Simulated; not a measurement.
# Bi2Pd2, PBE: a self-consistent calculation at fixed positions

Program: an electronic-structure code (development build), plane waves with its own PAW datasets. The cell matches entry 9004224 of the Crystallography Open Database, at 0.990 times its volume per atom.

## Input

Lengths are in Å, energies in eV and positions fractional. Keys for the starting density, mixing and convergence are left out.

```yaml
crystal:
  lattice:
    - [4.21610512, 0.0, 0.0]
    - [-2.10805256, 3.65125668, 0.0]
    - [0.0, 0.0, 5.67130926]
  atoms:
    - { symbol: Bi, position: [0.33333, 0.66667, 0.25] }
    - { symbol: Bi, position: [0.66666, 0.33333, 0.75] }
    - { symbol: Pd, position: [0.0, 0.0, 0.0], spin: 1, spin_axis: [-0.74412, 0.14953, 0.6511] }
    - { symbol: Pd, position: [0.0, 0.0, 0.5], spin: 1, spin_axis: [-0.22344, 0.13383, -0.96549] }
kpoints:
  mp_grid: { grid: [5, 5, 3], shift: [0.0, 0.0, 0.5] }
magnetization:
  noncollinear: true
  spin_orbit: false
scf:
  occupations: { method: cold, width: 0.2425 }
hamiltonian:
  pseudopotentials: { kind: paw }
  xc: pbe
basis:
  ecutwfc: 420
```

## Result

- Free energy: -38740.0122 eV per cell, -9685.0031 eV per atom (its zero depends on the PAW datasets)
- Energy extrapolated to zero smearing: -38740.0109 eV per cell
- Valence electrons: 66
- k-points at the start of the run: 10
- Spin: spinor wavefunctions, with every site's spin moment under 0.01 μB

Electrons near each atom are the smooth valence density's integral over a sphere (radii in Å: Bi 1.40, Pd 1.40). The spheres may overlap, only waves up to 11 Å⁻¹ are summed, and the values aren't ionic charges.

| Atom | Electrons |
|---|---|
| Bi 1 | 12.89 |
| Bi 2 | 12.89 |
| Pd 3 | 17.42 |
| Pd 4 | 17.42 |

Long-wave Fourier components of the smooth valence density, as its integral over the cell times exp(-iG·r), in electrons:

| h k l | d, Å | Re | Im |
|---|---|---|---|
| 0 1 0 | 3.651 | 17.2 | 0.00 |
| 1 0 0 | 3.651 | 17.2 | 0.00 |
| 1 -1 0 | 3.651 | 17.2 | 0.00 |
| 0 1 1 | 3.070 | 14.0 | 0.00 |
| 0 1 -1 | 3.070 | -14.0 | 0.00 |
| 1 0 1 | 3.070 | -14.0 | 0.00 |
| 1 0 -1 | 3.070 | 14.0 | 0.00 |
| 1 -1 1 | 3.070 | 14.0 | 0.00 |
| 1 -1 -1 | 3.070 | -14.0 | 0.00 |
| 0 0 2 | 2.836 | 7.52 | 0.00 |
| 0 1 2 | 2.240 | 22.6 | 0.00 |
| 0 1 -2 | 2.240 | 22.6 | 0.00 |
| 1 0 2 | 2.240 | 22.6 | 0.00 |
| 1 0 -2 | 2.240 | 22.6 | 0.00 |

This state isn't known to be the ground state.
